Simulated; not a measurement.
# WSe, LDA: a self-consistent calculation at fixed positions

Program: an electronic-structure code (development build), plane waves with its own PAW datasets. The cell is a known structure type with other elements put in, at an estimated volume. It was generated, and needn't be a real material.

## Input

Lengths are in Å, energies in eV and positions fractional. Keys for the starting density, mixing and convergence are left out.

```yaml
crystal:
  lattice:
    - [0.0, 2.97246755, 2.97246755]
    - [2.97246755, 0.0, 2.97246755]
    - [2.97246755, 2.97246755, 0.0]
  atoms:
    - { symbol: W, position: [0.0, 0.0, 0.0] }
    - { symbol: Se, position: [0.5, 0.5, 0.5] }
kpoints:
  mp_grid: { grid: [5, 5, 5], shift: [0.0, 0.0, 0.0] }
magnetization:
  spin_polarized: false
scf:
  occupations: { method: fermi_dirac }
  lower_state_search: "off"
hamiltonian:
  pseudopotentials: { kind: paw }
  xc: lda
basis:
  ecutwfc: 420
```

## Result

- Free energy: -15508.5494 eV per cell, -7754.2747 eV per atom (its zero depends on the PAW datasets)
- Energy extrapolated to zero smearing: -15508.4302 eV per cell
- Valence electrons: 30
- k-points at the start of the run: 10
- Spin: not polarised

Electrons near each atom are the smooth valence density's integral over a sphere (radii in Å: W 1.40, Se 1.40). The spheres may overlap, only waves up to 11 Å⁻¹ are summed, and the values aren't ionic charges.

| Atom | Electrons |
|---|---|
| W 1 | 11.84 |
| Se 2 | 14.90 |

Long-wave Fourier components of the smooth valence density, as its integral over the cell times exp(-iG·r), in electrons:

| h k l | d, Å | Re | Im |
|---|---|---|---|
| 0 0 1 | 3.432 | -3.41 | 0.00 |
| 0 1 0 | 3.432 | -3.41 | 0.00 |
| 1 0 0 | 3.432 | -3.41 | 0.00 |
| 1 1 1 | 3.432 | -3.41 | 0.00 |
| 0 1 1 | 2.973 | 17.9 | 0.00 |
| 1 0 1 | 2.973 | 17.9 | 0.00 |
| 1 1 0 | 2.973 | 17.9 | 0.00 |
| 0 1 -1 | 2.102 | 12.5 | 0.00 |
| 1 0 -1 | 2.102 | 12.5 | 0.00 |
| 1 1 2 | 2.102 | 12.5 | 0.00 |
| 1 2 1 | 2.102 | 12.5 | 0.00 |
| 1 -1 0 | 2.102 | 12.5 | 0.00 |
| 2 1 1 | 2.102 | 12.5 | 0.00 |
| 0 1 2 | 1.792 | -3.79 | 0.00 |

This state isn't known to be the ground state.
